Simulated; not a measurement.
# Tl2Pd5NiO2K6, PBE: a self-consistent calculation at fixed positions

Program: an electronic-structure code (development build), plane waves with its own PAW datasets. The cell is a crystal's, with a point defect. It was generated, and needn't be a real material.

## Input

Lengths are in Å, energies in eV and positions fractional. Keys for the starting density, mixing and convergence are left out.

```yaml
crystal:
  lattice:
    - [7.306964, -0.074407, -0.032387]
    - [-2.648897, 7.552322, -0.052327]
    - [-1.880936, -1.356193, 7.624586]
  atoms:
    - { symbol: Tl, position: [0.000399, 0.622083, 0.670357] }
    - { symbol: Tl, position: [0.953871, 0.360466, 0.304476] }
    - { symbol: Pd, position: [0.318461, 0.683385, 0.965257], spin: 1.0 }
    - { symbol: Pd, position: [0.697441, 0.333286, 0.052204], spin: 1.0 }
    - { symbol: Pd, position: [0.225994, 0.692454, 0.453115], spin: 1.0 }
    - { symbol: Ni, position: [0.790287, 0.320037, 0.5654], spin: 2.0 }
    - { symbol: Pd, position: [0.832693, 0.821004, 0.708215], spin: 1.0 }
    - { symbol: Pd, position: [0.199494, 0.189732, 0.298698], spin: 1.0 }
    - { symbol: O, position: [0.234422, 0.130867, 0.679259] }
    - { symbol: O, position: [0.764275, 0.877001, 0.331301] }
    - { symbol: K, position: [0.521686, 0.997702, 0.759425] }
    - { symbol: K, position: [0.494534, 0.023468, 0.233381] }
    - { symbol: K, position: [0.957071, 0.750275, 0.094176] }
    - { symbol: K, position: [0.074618, 0.264673, 0.908216] }
    - { symbol: K, position: [0.462528, 0.456333, 0.692168] }
    - { symbol: K, position: [0.528235, 0.533752, 0.295932] }
kpoints:
  mp_grid: { grid: [3, 3, 3], shift: [0.0, 0.0, 0.5] }
magnetization:
  spin_polarized: true
scf:
  occupations: { method: methfessel_paxton, width: 0.0294 }
hamiltonian:
  pseudopotentials: { kind: paw }
  xc: pbe
total_charge: 2
basis:
  ecutwfc: 420
```

## Result

- Free energy: -73956.0701 eV per cell, -4622.2544 eV per atom (its zero depends on the PAW datasets)
- Energy extrapolated to zero smearing: -73956.0700 eV per cell
- Valence electrons: 198
- k-points at the start of the run: 14
- Spin: collinear
- Total spin moment of the cell: about 1.3 μB

Electrons near each atom are the smooth valence density's integral over a sphere (radii in Å: Tl 1.40, Pd 1.40, Ni 1.38, O 0.95, K 1.40). The spheres may overlap, only waves up to 11 Å⁻¹ are summed, and the values aren't ionic charges. The spin moments are the program's own, from other spheres that don't overlap.

| Atom | Electrons | Spin moment, μB |
|---|---|---|
| Tl 1 | 11.56 | 0.00 |
| Tl 2 | 11.52 | 0.00 |
| Pd 3 | 17.08 | -0.01 |
| Pd 4 | 17.29 | 0.00 |
| Pd 5 | 17.12 | 0.00 |
| Ni 6 | 17.35 | -0.14 |
| Pd 7 | 17.16 | 0.06 |
| Pd 8 | 17.04 | 0.02 |
| O 9 | 5.29 | 0.74 |
| O 10 | 5.27 | 0.77 |
| K 11 | 7.86 | 0.00 |
| K 12 | 7.89 | 0.00 |
| K 13 | 7.85 | 0.00 |
| K 14 | 7.86 | 0.00 |
| K 15 | 7.87 | 0.00 |
| K 16 | 7.87 | 0.00 |

Long-wave Fourier components of the smooth valence density, as its integral over the cell times exp(-iG·r), in electrons:

| h k l | d, Å | Re | Im |
|---|---|---|---|
| 0 0 1 | 7.604 | -14.3 | -0.42 |
| 0 1 0 | 7.394 | -22.8 | -2.07 |
| 1 0 0 | 6.582 | 14.8 | 1.48 |
| 1 -1 0 | 6.201 | -24.3 | -3.75 |
| 1 0 -1 | 5.881 | -2.23 | -4.58 |
| 0 1 -1 | 5.876 | 24.2 | -0.09 |
| 1 -1 -1 | 5.099 | -3.54 | 0.33 |
| 0 1 1 | 4.867 | -18.8 | 1.33 |
| 1 -1 1 | 4.557 | 5.64 | 2.56 |
| 1 0 1 | 4.392 | -26.1 | 2.48 |
| 1 1 -1 | 4.228 | 28.5 | 0.79 |
| 1 1 0 | 4.198 | 10.2 | -2.20 |
| 1 -2 0 | 3.907 | 30.1 | 0.52 |
| 0 0 2 | 3.802 | -12.2 | -7.72 |

This state isn't known to be the ground state.
